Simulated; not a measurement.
# Ni2YbSn, PBE: a self-consistent calculation at fixed positions

Program: an electronic-structure code (development build), plane waves with its own PAW datasets. The cell is a known structure type with other elements put in, at an estimated volume. It was generated, and needn't be a real material.

## Input

Lengths are in Å, energies in eV and positions fractional. Keys for the starting density, mixing and convergence are left out.

```yaml
crystal:
  lattice:
    - [0.0, 3.14295044, 3.14295044]
    - [3.14295044, 0.0, 3.14295044]
    - [3.14295044, 3.14295044, 0.0]
  atoms:
    - { symbol: Ni, position: [0.25, 0.25, 0.25], spin: 2.0 }
    - { symbol: Ni, position: [0.75, 0.75, 0.75], spin: 2.0 }
    - { symbol: Yb, position: [0.5, 0.5, 0.5], spin: 1.0 }
    - { symbol: Sn, position: [0.0, 0.0, 0.0] }
kpoints:
  mp_grid: { grid: [5, 5, 5], shift: [0.0, 0.0, 0.0] }
magnetization:
  spin_polarized: true
scf:
  occupations: { method: fermi_dirac }
hamiltonian:
  pseudopotentials: { kind: paw }
  xc: pbe
basis:
  ecutwfc: 420
```

## Result

- Free energy: -31499.8789 eV per cell, -7874.9697 eV per atom (its zero depends on the PAW datasets)
- Energy extrapolated to zero smearing: -31499.7753 eV per cell
- Valence electrons: 74
- k-points at the start of the run: 10
- Spin: collinear
- Total spin moment of the cell: about 0.2 μB

Electrons near each atom are the smooth valence density's integral over a sphere (radii in Å: Ni 1.38, Yb 1.40, Sn 1.40). The spheres may overlap, only waves up to 11 Å⁻¹ are summed, and the values aren't ionic charges. The spin moments are the program's own, from other spheres that don't overlap.

| Atom | Electrons | Spin moment, μB |
|---|---|---|
| Ni 1 | 17.81 | 0.01 |
| Ni 2 | 17.81 | 0.01 |
| Yb 3 | 22.38 | 0.18 |
| Sn 4 | 12.51 | 0.00 |

Long-wave Fourier components of the smooth valence density, as its integral over the cell times exp(-iG·r), in electrons:

| h k l | d, Å | Re | Im |
|---|---|---|---|
| 1 1 1 | 3.629 | -8.74 | 0.00 |
| 0 0 1 | 3.629 | -8.74 | 0.00 |
| 0 1 0 | 3.629 | -8.74 | 0.00 |
| 1 0 0 | 3.629 | -8.74 | 0.00 |
| 0 1 1 | 3.143 | -2.52 | 0.00 |
| 1 0 1 | 3.143 | -2.52 | 0.00 |
| 1 1 0 | 3.143 | -2.52 | 0.00 |
| 1 1 2 | 2.222 | 41.8 | 0.00 |
| 1 -1 0 | 2.222 | 41.8 | 0.00 |
| 0 1 -1 | 2.222 | 41.8 | 0.00 |
| 1 0 -1 | 2.222 | 41.8 | 0.00 |
| 1 2 1 | 2.222 | 41.8 | 0.00 |
| 2 1 1 | 2.222 | 41.8 | 0.00 |
| 0 2 1 | 1.895 | -6.32 | 0.00 |

This state isn't known to be the ground state.
